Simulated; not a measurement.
# F6Rb2Th, r2SCAN: a self-consistent calculation at fixed positions

Program: an electronic-structure code (development build), plane waves with its own PAW datasets. The cell is disordered. It was generated, and needn't be a real material.

## Input

Lengths are in Å, energies in eV and positions fractional. Keys for the starting density, mixing and convergence are left out.

```yaml
crystal:
  lattice:
    - [5.362218, 0.161071, 0.542237]
    - [0.242143, 4.751499, -1.014174]
    - [-0.849348, -0.662009, 6.573583]
  atoms:
    - { symbol: F, position: [0.764497, 0.063102, 0.377508] }
    - { symbol: F, position: [0.199905, 0.622022, 0.506294] }
    - { symbol: F, position: [0.970684, 0.068898, 0.571912] }
    - { symbol: Rb, position: [0.813033, 0.371409, 0.958701] }
    - { symbol: Rb, position: [0.353836, 0.980025, 0.131549] }
    - { symbol: F, position: [0.311583, 0.541102, 0.266966] }
    - { symbol: F, position: [0.28881, 0.19848, 0.807247] }
    - { symbol: F, position: [0.910271, 0.868711, 0.968397] }
    - { symbol: Th, position: [0.693345, 0.632648, 0.517478] }
kpoints:
  mp_grid: { grid: [4, 4, 3], shift: [0.5, 0.0, 0.0] }
magnetization:
  spin_polarized: false
scf:
  occupations: { method: gaussian, width: 0.0957 }
  lower_state_search: "off"
hamiltonian:
  pseudopotentials: { kind: paw }
  xc: r2scan
basis:
  ecutwfc: 500
```

## Result

- Free energy: -24659.7371 eV per cell, -2739.9708 eV per atom (its zero depends on the PAW datasets)
- Energy extrapolated to zero smearing: -24659.7353 eV per cell
- Valence electrons: 72
- k-points at the start of the run: 24
- Spin: not polarised

Electrons near each atom are the smooth valence density's integral over a sphere (radii in Å: F 0.96, Rb 1.40, Th 1.40). The spheres may overlap, only waves up to 11 Å⁻¹ are summed, and the values aren't ionic charges.

| Atom | Electrons |
|---|---|
| F 1 | 6.75 |
| F 2 | 6.72 |
| F 3 | 6.73 |
| Rb 4 | 7.53 |
| Rb 5 | 7.53 |
| F 6 | 6.76 |
| F 7 | 6.65 |
| F 8 | 6.71 |
| Th 9 | 8.18 |

Long-wave Fourier components of the smooth valence density, as its integral over the cell times exp(-iG·r), in electrons:

| h k l | d, Å | Re | Im |
|---|---|---|---|
| 0 0 1 | 6.334 | -5.76 | -2.92 |
| 1 0 0 | 5.383 | 6.55 | 0.24 |
| 0 1 0 | 4.620 | 4.89 | 0.74 |
| 0 1 -1 | 4.440 | -1.72 | -7.63 |
| 1 0 -1 | 4.129 | 0.67 | -8.86 |
| 1 0 1 | 4.075 | -2.97 | 6.20 |
| 1 1 0 | 3.597 | 7.05 | 6.08 |
| 1 1 -1 | 3.527 | -15.2 | 0.56 |
| 1 -1 0 | 3.421 | 5.86 | 5.78 |
| 1 -1 1 | 3.332 | 8.09 | -5.33 |
| 0 1 1 | 3.282 | 9.81 | -2.34 |
| 0 0 2 | 3.167 | 12.4 | 4.62 |
| 0 1 -2 | 3.094 | -4.05 | 11.2 |
| 1 1 1 | 2.839 | -2.36 | -10.8 |

This state isn't known to be the ground state.
